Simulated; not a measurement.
# Li2Cu2Hf2S6, a composed functional: a self-consistent calculation at fixed positions

Program: an electronic-structure code (development build), plane waves with its own PAW datasets. The cell is a known structure type with other elements put in, at an estimated volume. It was generated, and needn't be a real material.

## Input

Lengths are in Å, energies in eV and positions fractional. Keys for the starting density, mixing and convergence are left out.

```yaml
crystal:
  lattice:
    - [3.465437, 0.0, 0.0]
    - [1.732718, -6.531374, 0.0]
    - [0.0, 0.0, -9.105046]
  atoms:
    - { symbol: Li, position: [0.7447, 0.5106, 0.75] }
    - { symbol: Li, position: [0.2553, 0.4894, 0.25] }
    - { symbol: Cu, position: [0.4613, 0.0774, 0.75] }
    - { symbol: Cu, position: [0.5387, 0.9226, 0.25] }
    - { symbol: Hf, position: [0.0, 0.0, 0.0] }
    - { symbol: Hf, position: [0.0, 0.0, 0.5] }
    - { symbol: S, position: [0.063, 0.874, 0.75] }
    - { symbol: S, position: [0.937, 0.126, 0.25] }
    - { symbol: S, position: [0.378, 0.244, 0.9515] }
    - { symbol: S, position: [0.622, 0.756, 0.4515] }
    - { symbol: S, position: [0.622, 0.756, 0.0485] }
    - { symbol: S, position: [0.378, 0.244, 0.5485] }
kpoints:
  mp_grid: { grid: [5, 3, 2], shift: [0.5, 0.5, 0.5] }
magnetization:
  spin_polarized: false
scf:
  occupations: { method: fermi_dirac, width: 0.0923 }
  lower_state_search: "off"
hamiltonian:
  pseudopotentials: { kind: paw }
  xc:
    exchange: { pbe: { weight: 1.0, kappa: 0.713, mu: 0.1448 } }
    correlation: pbe
basis:
  ecutwfc: 420
```

## Result

- Free energy: -50148.9475 eV per cell, -4179.0790 eV per atom (its zero depends on the PAW datasets)
- Energy extrapolated to zero smearing: -50148.9472 eV per cell
- Valence electrons: 132
- k-points at the start of the run: 8
- Spin: not polarised

Electrons near each atom are the smooth valence density's integral over a sphere (radii in Å: Li 1.40, Cu 1.40, Hf 1.40, S 1.32). The spheres may overlap, only waves up to 11 Å⁻¹ are summed, and the values aren't ionic charges.

| Atom | Electrons |
|---|---|
| Li 1 | 2.24 |
| Li 2 | 2.24 |
| Cu 3 | 19.52 |
| Cu 4 | 19.52 |
| Hf 5 | 24.50 |
| Hf 6 | 24.50 |
| S 7 | 5.77 |
| S 8 | 5.77 |
| S 9 | 5.68 |
| S 10 | 5.68 |
| S 11 | 5.68 |
| S 12 | 5.68 |

Long-wave Fourier components of the smooth valence density, as its integral over the cell times exp(-iG·r), in electrons:

| h k l | d, Å | Re | Im |
|---|---|---|---|
| 0 1 0 | 6.531 | 81.3 | 0.00 |
| 0 1 1 | 5.307 | 14.8 | 0.00 |
| 0 1 -1 | 5.307 | -14.8 | 0.00 |
| 0 0 2 | 4.553 | 10.5 | 0.00 |
| 0 1 2 | 3.735 | 10.7 | 0.00 |
| 0 1 -2 | 3.735 | 10.7 | 0.00 |
| 1 0 0 | 3.350 | 4.23 | 0.00 |
| 1 1 0 | 3.350 | 4.23 | 0.00 |
| 0 2 0 | 3.266 | 45.1 | 0.00 |
| 1 0 1 | 3.144 | 8.15 | 0.00 |
| 1 0 -1 | 3.144 | -8.15 | 0.00 |
| 1 1 1 | 3.144 | -8.15 | 0.00 |
| 1 1 -1 | 3.144 | 8.15 | 0.00 |
| 0 2 1 | 3.074 | 19.5 | 0.00 |

This state isn't known to be the ground state.
